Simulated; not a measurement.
# C2Sc2, PBE: a self-consistent calculation at fixed positions

Program: an electronic-structure code (development build), plane waves with its own PAW datasets. The cell is a known structure type with other elements put in, then strained and with its atoms displaced. It was generated, and needn't be a real material.

## Input

Lengths are in Å, energies in eV and positions fractional. Keys for the starting density, mixing and convergence are left out.

```yaml
crystal:
  lattice:
    - [2.899629, -0.001005, -0.003492]
    - [-1.450685, 2.516799, -0.002205]
    - [-1.459057, 0.827571, 7.443505]
  atoms:
    - { symbol: C, position: [0.393494, 0.613303, 0.180969] }
    - { symbol: C, position: [0.598112, 0.361165, 0.822678] }
    - { symbol: Sc, position: [0.182683, 0.786814, 0.639401] }
    - { symbol: Sc, position: [0.772544, 0.212801, 0.356044] }
kpoints:
  mp_grid: { grid: [7, 7, 3], shift: [0.5, 0.5, 0.0] }
magnetization:
  spin_polarized: false
scf:
  occupations: { method: fermi_dirac }
  lower_state_search: "off"
hamiltonian:
  pseudopotentials: { kind: paw }
  xc: pbe
basis:
  ecutwfc: 420
```

## Result

- Free energy: -4764.1350 eV per cell, -1191.0337 eV per atom (its zero depends on the PAW datasets)
- Energy extrapolated to zero smearing: -4764.0502 eV per cell
- Valence electrons: 30
- k-points at the start of the run: 74
- Spin: not polarised

Electrons near each atom are the smooth valence density's integral over a sphere (radii in Å: C 1.06, Sc 1.40). The spheres may overlap, only waves up to 11 Å⁻¹ are summed, and the values aren't ionic charges.

| Atom | Electrons |
|---|---|
| C 1 | 3.42 |
| C 2 | 3.37 |
| Sc 3 | 10.41 |
| Sc 4 | 10.48 |

Long-wave Fourier components of the smooth valence density, as its integral over the cell times exp(-iG·r), in electrons:

| h k l | d, Å | Re | Im |
|---|---|---|---|
| 0 0 1 | 7.443 | -9.20 | -0.22 |
| 0 0 2 | 3.721 | -6.67 | -0.01 |
| 0 1 0 | 2.501 | -0.05 | -0.20 |
| 1 -1 -1 | 2.498 | -1.26 | 0.35 |
| 1 0 0 | 2.495 | 0.08 | 0.35 |
| 0 0 3 | 2.481 | 6.28 | 0.53 |
| 0 1 1 | 2.453 | -8.21 | -0.04 |
| 1 0 -1 | 2.452 | -8.85 | -1.22 |
| 1 -1 0 | 2.452 | -8.54 | -1.31 |
| 0 1 -1 | 2.297 | 3.32 | -0.34 |
| 1 -1 -2 | 2.292 | 4.03 | 0.82 |
| 1 0 1 | 2.287 | 3.03 | 0.85 |
| 1 0 -2 | 2.193 | 10.8 | 1.03 |
| 1 -1 1 | 2.190 | 11.2 | 1.11 |

This state isn't known to be the ground state.
